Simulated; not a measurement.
# Bi2Fe2O6, PBE: a self-consistent calculation at fixed positions

Program: an electronic-structure code (development build), plane waves with its own PAW datasets. The cell is a slab in vacuum. It was generated, and needn't be a real material.

## Input

Lengths are in Å, energies in eV and positions fractional. Keys for the starting density, mixing and convergence are left out.

```yaml
crystal:
  lattice:
    - [5.76847, 0.0, 0.0]
    - [2.749902, -9.464031, 0.0]
    - [0.0, 0.0, 11.460697]
  atoms:
    - { symbol: Bi, position: [0.976849, 0.956742, 0.018195] }
    - { symbol: Bi, position: [0.305199, 0.233451, 0.124636] }
    - { symbol: Fe, position: [0.487424, 0.874292, 0.166343] }
    - { symbol: Fe, position: [0.124415, 0.599497, 0.066556] }
    - { symbol: O, position: [0.649351, 0.020173, 0.181405] }
    - { symbol: O, position: [0.732945, 0.714651, 0.104265] }
    - { symbol: O, position: [0.718314, 0.277533, 0.124303] }
    - { symbol: O, position: [0.132778, 0.039406, 0.179683] }
    - { symbol: O, position: [0.222466, 0.75779, 0.125099] }
    - { symbol: O, position: [0.12293, 0.481341, 0.205555] }
kpoints:
  mp_grid: { grid: [3, 2, 1], shift: [0.0, 0.5, 0.0] }
magnetization:
  spin_polarized: false
scf:
  occupations: { method: fermi_dirac }
  lower_state_search: "off"
hamiltonian:
  pseudopotentials: { kind: paw }
  xc: pbe
basis:
  ecutwfc: 420
```

## Result

- Free energy: -37141.2674 eV per cell, -3714.1267 eV per atom (its zero depends on the PAW datasets)
- Energy extrapolated to zero smearing: -37140.9543 eV per cell
- Valence electrons: 98
- k-points at the start of the run: 3
- Spin: not polarised

Electrons near each atom are the smooth valence density's integral over a sphere (radii in Å: Bi 1.40, Fe 1.40, O 0.95). The spheres may overlap, only waves up to 11 Å⁻¹ are summed, and the values aren't ionic charges.

| Atom | Electrons |
|---|---|
| Bi 1 | 12.51 |
| Bi 2 | 12.44 |
| Fe 3 | 15.49 |
| Fe 4 | 15.32 |
| O 5 | 5.42 |
| O 6 | 5.38 |
| O 7 | 5.27 |
| O 8 | 5.43 |
| O 9 | 5.47 |
| O 10 | 5.35 |

Long-wave Fourier components of the smooth valence density, as its integral over the cell times exp(-iG·r), in electrons:

| h k l | d, Å | Re | Im |
|---|---|---|---|
| 0 0 1 | 11.461 | 65.5 | -60.0 |
| 0 1 0 | 9.464 | 16.5 | 12.7 |
| 0 1 1 | 7.298 | 14.1 | 0.89 |
| 0 1 -1 | 7.298 | 4.46 | 20.8 |
| 0 0 2 | 5.730 | 3.70 | -66.0 |
| 1 0 0 | 5.539 | 7.31 | -18.1 |
| 1 1 0 | 5.496 | -10.5 | 13.0 |
| 1 0 1 | 4.987 | -1.10 | -6.26 |
| 1 0 -1 | 4.987 | 23.0 | -17.2 |
| 1 1 1 | 4.955 | 0.06 | 28.1 |
| 1 1 -1 | 4.955 | -3.19 | -1.22 |
| 0 1 2 | 4.902 | 3.02 | -0.73 |
| 0 1 -2 | 4.902 | -11.4 | 13.8 |
| 0 2 0 | 4.732 | 2.74 | 1.51 |

This state isn't known to be the ground state.
